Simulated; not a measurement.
# Mn2DySi2, PBE: a self-consistent calculation at fixed positions

Program: an electronic-structure code (development build), plane waves with its own PAW datasets. The cell is strained, with displaced atoms. It was generated, and needn't be a real material.

## Input

Lengths are in Å, energies in eV and positions fractional. Keys for the starting density, mixing and convergence are left out.

```yaml
crystal:
  lattice:
    - [0.010355, 3.814722, -0.00271]
    - [3.89873, 0.010355, 0.011231]
    - [1.939572, 1.916151, -5.164519]
  atoms:
    - { symbol: Mn, position: [0.784317, 0.253486, 0.494501] }
    - { symbol: Mn, position: [0.149003, 0.762031, 0.500308] }
    - { symbol: Dy, position: [0.986988, 0.928419, 0.969975] }
    - { symbol: Si, position: [0.337032, 0.453842, 0.198979] }
    - { symbol: Si, position: [0.602806, 0.595949, 0.746856] }
kpoints:
  mp_grid: { grid: [5, 5, 4], shift: [0.0, 0.0, 0.0] }
magnetization:
  spin_polarized: false
scf:
  occupations: { method: fermi_dirac }
  lower_state_search: "off"
hamiltonian:
  pseudopotentials: { kind: paw }
  xc: pbe
basis:
  ecutwfc: 420
```

## Result

- Free energy: -19671.8117 eV per cell, -3934.3623 eV per atom (its zero depends on the PAW datasets)
- Energy extrapolated to zero smearing: -19671.3977 eV per cell
- Valence electrons: 58
- k-points at the start of the run: 51
- Spin: not polarised

Electrons near each atom are the smooth valence density's integral over a sphere (radii in Å: Mn 1.40, Dy 1.40, Si 1.40). The spheres may overlap, only waves up to 11 Å⁻¹ are summed, and the values aren't ionic charges.

| Atom | Electrons |
|---|---|
| Mn 1 | 15.02 |
| Mn 2 | 15.06 |
| Dy 3 | 18.10 |
| Si 4 | 3.88 |
| Si 5 | 4.16 |

Long-wave Fourier components of the smooth valence density, as the integral over the cell of the density times exp(-iG·r), in electrons:

| h k l | d, Å | Re | Im |
|---|---|---|---|
| 0 0 1 | 5.169 | -9.06 | 2.86 |
| 0 1 0 | 3.655 | 10.4 | 6.80 |
| 0 1 1 | 3.641 | 8.55 | 8.61 |
| 1 0 1 | 3.580 | 2.14 | 0.74 |
| 1 0 0 | 3.577 | 21.3 | 2.74 |
| 1 1 1 | 2.734 | -7.46 | 4.90 |
| 1 -1 0 | 2.719 | -4.65 | -8.22 |
| 0 1 -1 | 2.589 | 11.1 | 2.82 |
| 0 0 2 | 2.584 | 27.9 | 4.25 |
| 0 1 2 | 2.575 | 9.71 | 8.43 |
| 1 0 2 | 2.559 | 17.4 | 6.87 |
| 1 0 -1 | 2.555 | 3.94 | -2.74 |
| 1 1 0 | 2.420 | 25.5 | 7.97 |
| 1 1 2 | 2.414 | 22.8 | 11.5 |

This state isn't known to be the ground state. Spin polarisation was switched off, and a magnetic state may lie much lower.
